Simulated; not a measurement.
# O8Li2Fe2P2, PBE: a self-consistent calculation at fixed positions

Program: an electronic-structure code (development build), plane waves with its own PAW datasets. The cell is strained, with displaced atoms. It was generated, and needn't be a real material.

## Input

Lengths are in Å, energies in eV and positions fractional. Keys for the starting density, mixing and convergence are left out.

```yaml
crystal:
  lattice:
    - [2.94417, 4.432778, 0.011652]
    - [2.765227, -4.313078, 0.117109]
    - [-0.143572, 0.078658, -6.199537]
  atoms:
    - { symbol: O, position: [0.706409, 0.781554, 0.747972] }
    - { symbol: O, position: [0.313687, 0.238772, 0.24011] }
    - { symbol: O, position: [0.756228, 0.705656, 0.258097] }
    - { symbol: O, position: [0.224168, 0.297168, 0.748263] }
    - { symbol: Li, position: [0.680486, 0.326028, 0.754257] }
    - { symbol: Li, position: [0.307306, 0.668211, 0.250934] }
    - { symbol: Fe, position: [0.988763, 0.998236, 0.995924] }
    - { symbol: Fe, position: [0.006631, 0.000876, 0.500373] }
    - { symbol: P, position: [0.356041, 0.661298, 0.759437] }
    - { symbol: P, position: [0.653232, 0.358513, 0.242763] }
    - { symbol: O, position: [0.248195, 0.754321, 0.961806] }
    - { symbol: O, position: [0.763407, 0.241724, 0.461476] }
    - { symbol: O, position: [0.764921, 0.247847, 0.045264] }
    - { symbol: O, position: [0.26035, 0.760881, 0.542087] }
kpoints:
  mp_grid: { grid: [4, 4, 3], shift: [0.0, 0.0, 0.0] }
magnetization:
  spin_polarized: false
scf:
  occupations: { method: fermi_dirac }
  lower_state_search: "off"
hamiltonian:
  pseudopotentials: { kind: paw }
  xc: pbe
basis:
  ecutwfc: 420
```

## Result

- Free energy: -15423.4573 eV per cell, -1101.6755 eV per atom (its zero depends on the PAW datasets)
- Energy extrapolated to zero smearing: -15423.3253 eV per cell
- Valence electrons: 96
- k-points at the start of the run: 26
- Spin: not polarised

Electrons near each atom are the smooth valence density's integral over a sphere (radii in Å: O 0.95, Li 1.40, Fe 1.40, P 1.39). The spheres may overlap, only waves up to 11 Å⁻¹ are summed, and the values aren't ionic charges.

| Atom | Electrons |
|---|---|
| O 1 | 5.71 |
| O 2 | 5.74 |
| O 3 | 5.76 |
| O 4 | 5.71 |
| Li 5 | 3.12 |
| Li 6 | 3.28 |
| Fe 7 | 15.34 |
| Fe 8 | 15.34 |
| P 9 | 8.02 |
| P 10 | 8.01 |
| O 11 | 5.89 |
| O 12 | 5.72 |
| O 13 | 5.87 |
| O 14 | 5.79 |

Long-wave Fourier components of the smooth valence density, as its integral over the cell times exp(-iG·r), in electrons:

| h k l | d, Å | Re | Im |
|---|---|---|---|
| 0 0 1 | 6.193 | 0.26 | 0.29 |
| 1 0 0 | 4.870 | 20.2 | 0.69 |
| 0 1 0 | 4.685 | 20.8 | 0.13 |
| 1 -1 0 | 4.369 | 20.0 | 1.98 |
| 1 0 -1 | 3.876 | -5.48 | -0.24 |
| 0 1 -1 | 3.834 | 5.13 | -1.54 |
| 1 0 1 | 3.782 | 5.60 | 1.84 |
| 0 1 1 | 3.646 | -5.70 | 0.92 |
| 1 -1 1 | 3.615 | -8.76 | 0.83 |
| 1 -1 -1 | 3.527 | 8.31 | 0.62 |
| 0 0 2 | 3.097 | 14.1 | -0.15 |
| 1 1 0 | 2.851 | 28.6 | -0.15 |
| 0 1 -2 | 2.648 | 27.0 | -0.12 |
| 1 0 -2 | 2.643 | 26.6 | -0.79 |

This state isn't known to be the ground state.
